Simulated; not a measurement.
# Tm2, PBEsol: a self-consistent calculation at fixed positions

Program: an electronic-structure code (development build), plane waves with its own PAW datasets. The cell is a known structure type with other elements put in, at an estimated volume. It was generated, and needn't be a real material.

## Input

Lengths are in Å, energies in eV and positions fractional. Keys for the starting density, mixing and convergence are left out.

```yaml
crystal:
  lattice:
    - [1.753273, 3.036757, 0.0]
    - [-1.753273, 3.036757, 0.0]
    - [0.0, 0.0, 5.515755]
  atoms:
    - { symbol: Tm, position: [0.33333, 0.33334, 0.25] }
    - { symbol: Tm, position: [0.66666, 0.66667, 0.75] }
kpoints:
  mp_grid: { grid: [6, 6, 3], shift: [0.0, 0.0, 0.0] }
magnetization:
  spin_polarized: false
scf:
  occupations: { method: cold, width: 0.0199 }
  lower_state_search: "off"
hamiltonian:
  pseudopotentials: { kind: paw }
  xc: pbesol
basis:
  ecutwfc: 420
```

## Result

- Free energy: -25590.3516 eV per cell, -12795.1758 eV per atom (its zero depends on the PAW datasets)
- Energy extrapolated to zero smearing: -25590.3544 eV per cell
- Valence electrons: 46
- k-points at the start of the run: 14
- Spin: not polarised

Electrons near each atom are the smooth valence density's integral over a sphere (radii in Å: Tm 1.40). The spheres may overlap, only waves up to 11 Å⁻¹ are summed, and the values aren't ionic charges.

| Atom | Electrons |
|---|---|
| Tm 1 | 20.93 |
| Tm 2 | 20.93 |

Long-wave Fourier components of the smooth valence density, as its integral over the cell times exp(-iG·r), in electrons:

| h k l | d, Å | Re | Im |
|---|---|---|---|
| 0 1 0 | 3.037 | -15.8 | 0.00 |
| 1 0 0 | 3.037 | -15.8 | 0.00 |
| 1 1 0 | 3.037 | -15.8 | 0.00 |
| 0 0 2 | 2.758 | -30.0 | 0.00 |
| 0 1 1 | 2.660 | -25.4 | 0.00 |
| 0 1 -1 | 2.660 | 25.4 | 0.00 |
| 1 0 1 | 2.660 | -25.4 | 0.00 |
| 1 0 -1 | 2.660 | 25.4 | 0.00 |
| 1 1 1 | 2.660 | 25.4 | 0.00 |
| 1 1 -1 | 2.660 | -25.4 | 0.00 |
| 0 1 2 | 2.042 | 12.0 | 0.00 |
| 0 1 -2 | 2.042 | 12.0 | 0.00 |
| 1 0 2 | 2.042 | 12.0 | 0.00 |
| 1 0 -2 | 2.042 | 12.0 | 0.00 |

This state isn't known to be the ground state.
